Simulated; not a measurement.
# As2Rh2La2, a composed functional: a self-consistent calculation at fixed positions

Program: an electronic-structure code (development build), plane waves with its own PAW datasets. The cell is strained, with displaced atoms. It was generated, and needn't be a real material.

## Input

Lengths are in Å, energies in eV and positions fractional. Keys for the starting density, mixing and convergence are left out.

```yaml
crystal:
  lattice:
    - [0.023355, 4.302284, -0.005819]
    - [4.329786, 0.023355, 0.005347]
    - [2.167025, 2.173207, -7.72108]
  atoms:
    - { symbol: As, position: [0.002814, 0.032296, 0.986941] }
    - { symbol: As, position: [0.752675, 0.252035, 0.490447] }
    - { symbol: Rh, position: [0.11789, 0.157737, 0.67222] }
    - { symbol: Rh, position: [0.885727, 0.433632, 0.169633] }
    - { symbol: La, position: [0.551203, 0.609176, 0.845869] }
    - { symbol: La, position: [0.333602, 0.822979, 0.336489] }
kpoints:
  mp_grid: { grid: [4, 4, 3], shift: [0.5, 0.5, 0.5] }
magnetization:
  spin_polarized: false
scf:
  occupations: { method: fermi_dirac }
  lower_state_search: "off"
hamiltonian:
  pseudopotentials: { kind: paw }
  xc:
    exchange: { pbe: { weight: 1.0, kappa: 1.178, mu: 0.1353 } }
    correlation: { pbe: { weight: 1.0, beta: 0.0707 } }
basis:
  ecutwfc: 420
```

## Result

- Free energy: -34641.3273 eV per cell, -5773.5546 eV per atom (its zero depends on the PAW datasets)
- Energy extrapolated to zero smearing: -34641.2744 eV per cell
- Valence electrons: 86
- k-points at the start of the run: 24
- Spin: not polarised

Electrons near each atom are the smooth valence density's integral over a sphere (radii in Å: As 1.40, Rh 1.40, La 1.40). The spheres may overlap, only waves up to 11 Å⁻¹ are summed, and the values aren't ionic charges.

| Atom | Electrons |
|---|---|
| As 1 | 14.20 |
| As 2 | 14.20 |
| Rh 3 | 16.28 |
| Rh 4 | 16.25 |
| La 5 | 8.14 |
| La 6 | 8.13 |

Long-wave Fourier components of the smooth valence density, as its integral over the cell times exp(-iG·r), in electrons:

| h k l | d, Å | Re | Im |
|---|---|---|---|
| 0 0 1 | 7.721 | 0.66 | 0.14 |
| 0 1 0 | 4.171 | 4.67 | -21.4 |
| 0 1 1 | 4.166 | 4.53 | 23.3 |
| 1 0 1 | 4.147 | 20.3 | -1.16 |
| 1 0 0 | 4.141 | 23.0 | 8.16 |
| 0 0 2 | 3.860 | 4.30 | -7.75 |
| 0 1 -1 | 3.317 | -5.78 | -0.76 |
| 0 1 2 | 3.309 | -4.20 | -3.92 |
| 1 0 2 | 3.305 | 4.82 | -6.83 |
| 1 0 -1 | 3.296 | -0.25 | 0.22 |
| 1 1 1 | 3.068 | -0.65 | 0.71 |
| 1 -1 0 | 3.035 | -0.28 | 3.08 |
| 1 1 2 | 2.852 | 10.2 | 22.0 |
| 1 1 0 | 2.851 | 17.1 | -27.8 |

This state isn't known to be the ground state.
